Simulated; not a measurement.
# S8Dy4Co2, r2SCAN: a self-consistent calculation at fixed positions

Program: an electronic-structure code (development build), plane waves with its own PAW datasets. The cell is a known structure type with other elements put in, at an estimated volume. It was generated, and needn't be a real material.

## Input

Lengths are in Å, energies in eV and positions fractional. Keys for the starting density, mixing and convergence are left out.

```yaml
crystal:
  lattice:
    - [0.0, 5.44101629, 5.44101629]
    - [5.44101629, 0.0, 5.44101629]
    - [5.44101629, 5.44101629, 0.0]
  atoms:
    - { symbol: S, position: [0.377, 0.377, 0.377] }
    - { symbol: S, position: [0.381, 0.873, 0.873] }
    - { symbol: S, position: [0.377, 0.377, 0.869] }
    - { symbol: S, position: [0.873, 0.381, 0.873] }
    - { symbol: S, position: [0.869, 0.377, 0.377] }
    - { symbol: S, position: [0.873, 0.873, 0.873] }
    - { symbol: S, position: [0.377, 0.869, 0.377] }
    - { symbol: S, position: [0.873, 0.873, 0.381] }
    - { symbol: Dy, position: [0.625, 0.625, 0.625] }
    - { symbol: Dy, position: [0.125, 0.625, 0.625] }
    - { symbol: Dy, position: [0.625, 0.625, 0.125] }
    - { symbol: Dy, position: [0.625, 0.125, 0.625] }
    - { symbol: Co, position: [0.0, 0.0, 0.0] }
    - { symbol: Co, position: [0.25, 0.25, 0.25] }
kpoints:
  mp_grid: { grid: [3, 3, 3], shift: [0.0, 0.0, 0.0] }
magnetization:
  spin_polarized: false
scf:
  occupations: { method: methfessel_paxton, width: 0.0472 }
hamiltonian:
  pseudopotentials: { kind: paw }
  xc: r2scan
basis:
  ecutwfc: 500
```

## Result

- Free energy: -59981.7876 eV per cell, -4284.4134 eV per atom (its zero depends on the PAW datasets)
- Energy extrapolated to zero smearing: -59981.7881 eV per cell
- Valence electrons: 162
- k-points at the start of the run: 14 (the crystal's symmetry wasn't imposed)
- Spin: not polarised

Electrons near each atom are the smooth valence density's integral over a sphere (radii in Å: S 1.32, Dy 1.40, Co 1.39). The spheres may overlap, only waves up to 11 Å⁻¹ are summed, and the values aren't ionic charges.

| Atom | Electrons |
|---|---|
| S 1 | 5.41 |
| S 2 | 5.41 |
| S 3 | 5.41 |
| S 4 | 5.42 |
| S 5 | 5.41 |
| S 6 | 5.41 |
| S 7 | 5.42 |
| S 8 | 5.41 |
| Dy 9 | 17.85 |
| Dy 10 | 17.85 |
| Dy 11 | 17.85 |
| Dy 12 | 17.85 |
| Co 13 | 16.24 |
| Co 14 | 16.24 |

Long-wave Fourier components of the smooth valence density, as its integral over the cell times exp(-iG·r), in electrons:

| h k l | d, Å | Re | Im |
|---|---|---|---|
| 0 0 1 | 6.283 | -9.59 | 9.59 |
| 0 1 0 | 6.283 | -9.61 | 9.61 |
| 1 0 0 | 6.283 | -9.58 | 9.58 |
| 1 1 1 | 6.283 | -9.59 | -9.59 |
| 0 1 -1 | 3.847 | 27.6 | 0.00 |
| 1 0 -1 | 3.847 | 27.7 | 0.00 |
| 1 1 2 | 3.847 | 27.7 | 0.00 |
| 1 2 1 | 3.847 | 27.6 | 0.00 |
| 1 -1 0 | 3.847 | 27.6 | 0.00 |
| 2 1 1 | 3.847 | 27.7 | 0.00 |
| 0 1 2 | 3.281 | 31.8 | 31.8 |
| 0 2 1 | 3.281 | 31.8 | 31.8 |
| 1 0 2 | 3.281 | 31.8 | 31.8 |
| 1 1 -1 | 3.281 | 31.8 | -31.8 |

This state isn't known to be the ground state.
